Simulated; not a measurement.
# Ni5Yb, a composed functional: a self-consistent calculation at fixed positions

Program: an electronic-structure code (development build), plane waves with its own PAW datasets. The cell matches entry 1538923 of the Crystallography Open Database, at 0.988 times its volume per atom.

## Input

Lengths are in Å, energies in eV and positions fractional. Keys for the starting density, mixing and convergence are left out.

```yaml
crystal:
  lattice:
    - [4.806191, 0.0, 0.0]
    - [-2.403096, 4.162285, 0.0]
    - [0.0, 0.0, 3.95968]
  atoms:
    - { symbol: Ni, position: [0.5, 0.0, 0.5] }
    - { symbol: Ni, position: [0.5, 0.5, 0.5] }
    - { symbol: Ni, position: [0.0, 0.5, 0.5] }
    - { symbol: Ni, position: [0.3333, 0.6667, 0.0] }
    - { symbol: Ni, position: [0.6666, 0.3333, 0.0] }
    - { symbol: Yb, position: [0.0, 0.0, 0.0] }
kpoints:
  mp_grid: { grid: [4, 4, 5], shift: [0.0, 0.0, 0.5] }
magnetization:
  spin_polarized: false
scf:
  occupations: { method: cold, width: 0.0387 }
  lower_state_search: "off"
hamiltonian:
  pseudopotentials: { kind: paw }
  xc:
    exchange: { pbe: { weight: 1.0, kappa: 0.771, mu: 0.1142 } }
    correlation: { pbe: { weight: 1.0, beta: 0.086 } }
basis:
  ecutwfc: 420
```

## Result

- Free energy: -42600.9133 eV per cell, -7100.1522 eV per atom (its zero depends on the PAW datasets)
- Energy extrapolated to zero smearing: -42600.9195 eV per cell
- Valence electrons: 114
- k-points at the start of the run: 21
- Spin: not polarised

Electrons near each atom are the smooth valence density's integral over a sphere (radii in Å: Ni 1.38, Yb 1.40). The spheres may overlap, only waves up to 11 Å⁻¹ are summed, and the values aren't ionic charges.

| Atom | Electrons |
|---|---|
| Ni 1 | 17.89 |
| Ni 2 | 17.89 |
| Ni 3 | 17.89 |
| Ni 4 | 17.89 |
| Ni 5 | 17.89 |
| Yb 6 | 22.23 |

Long-wave Fourier components of the smooth valence density, as its integral over the cell times exp(-iG·r), in electrons:

| h k l | d, Å | Re | Im |
|---|---|---|---|
| 0 1 0 | 4.162 | -11.6 | 0.00 |
| 1 0 0 | 4.162 | -11.6 | 0.00 |
| 1 -1 0 | 4.162 | -11.6 | 0.00 |
| 0 0 1 | 3.960 | 3.75 | 0.00 |
| 0 1 1 | 2.869 | 15.9 | 0.00 |
| 0 1 -1 | 2.869 | 15.9 | 0.00 |
| 1 0 1 | 2.869 | 15.9 | 0.00 |
| 1 0 -1 | 2.869 | 15.9 | 0.00 |
| 1 -1 1 | 2.869 | 15.9 | 0.00 |
| 1 -1 -1 | 2.869 | 15.9 | 0.00 |
| 1 -2 0 | 2.403 | 25.9 | 0.01 |
| 1 1 0 | 2.403 | 25.9 | 0.01 |
| 2 -1 0 | 2.403 | 25.9 | 0.01 |
| 0 2 0 | 2.081 | 33.8 | 0.00 |

This state isn't known to be the ground state.
